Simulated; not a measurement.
# HoGeAu, r2SCAN: a self-consistent calculation at fixed positions

Program: an electronic-structure code (development build), plane waves with its own PAW datasets. The cell is a known structure type with other elements put in, then strained and with its atoms displaced. It was generated, and needn't be a real material.

## Input

Lengths are in Å, energies in eV and positions fractional. Keys for the starting density, mixing and convergence are left out.

```yaml
crystal:
  lattice:
    - [4.214846, 0.008561, -0.030618]
    - [-2.100009, 3.654625, 0.006219]
    - [-0.02899, -0.009938, 4.004489]
  atoms:
    - { symbol: Ho, position: [0.11234, 0.082996, 0.058031] }
    - { symbol: Ge, position: [0.264909, 0.627007, 0.563082] }
    - { symbol: Au, position: [0.654304, 0.332152, 0.490609] }
kpoints:
  mp_grid: { grid: [5, 5, 5], shift: [0.0, 0.0, 0.5] }
magnetization:
  spin_polarized: false
scf:
  occupations: { method: gaussian, width: 0.0217 }
  lower_state_search: standard
hamiltonian:
  pseudopotentials: { kind: paw }
  xc: r2scan
basis:
  ecutwfc: 500
```

## Result

- Free energy: -28795.4742 eV per cell, -9598.4914 eV per atom (its zero depends on the PAW datasets)
- Energy extrapolated to zero smearing: -28795.4688 eV per cell
- Valence electrons: 54
- k-points at the start of the run: 63
- Spin: not polarised

Electrons near each atom are the smooth valence density's integral over a sphere (radii in Å: Ho 1.40, Ge 1.40, Au 1.40). The spheres may overlap, only waves up to 11 Å⁻¹ are summed, and the values aren't ionic charges.

| Atom | Electrons |
|---|---|
| Ho 1 | 18.99 |
| Ge 2 | 13.47 |
| Au 3 | 18.28 |

Long-wave Fourier components of the smooth valence density, as its integral over the cell times exp(-iG·r), in electrons:

| h k l | d, Å | Re | Im |
|---|---|---|---|
| 0 0 1 | 4.004 | -9.70 | -2.25 |
| 0 1 0 | 3.659 | -1.04 | -11.8 |
| 1 0 0 | 3.658 | 2.90 | -9.49 |
| 1 -1 0 | 3.646 | 2.04 | -6.80 |
| 1 0 -1 | 2.721 | 14.6 | -4.67 |
| 1 -1 -1 | 2.709 | 25.7 | 7.39 |
| 0 1 -1 | 2.708 | 26.5 | 3.39 |
| 0 1 1 | 2.694 | 15.9 | -8.65 |
| 1 -1 1 | 2.682 | 17.4 | -5.43 |
| 1 0 1 | 2.681 | 16.7 | -11.3 |
| 1 1 0 | 2.115 | 16.9 | -4.00 |
| 1 -2 0 | 2.107 | 24.6 | 3.26 |
| 2 -1 0 | 2.107 | 20.0 | -2.29 |
| 0 0 2 | 2.002 | 19.0 | -10.5 |

This state isn't known to be the ground state.
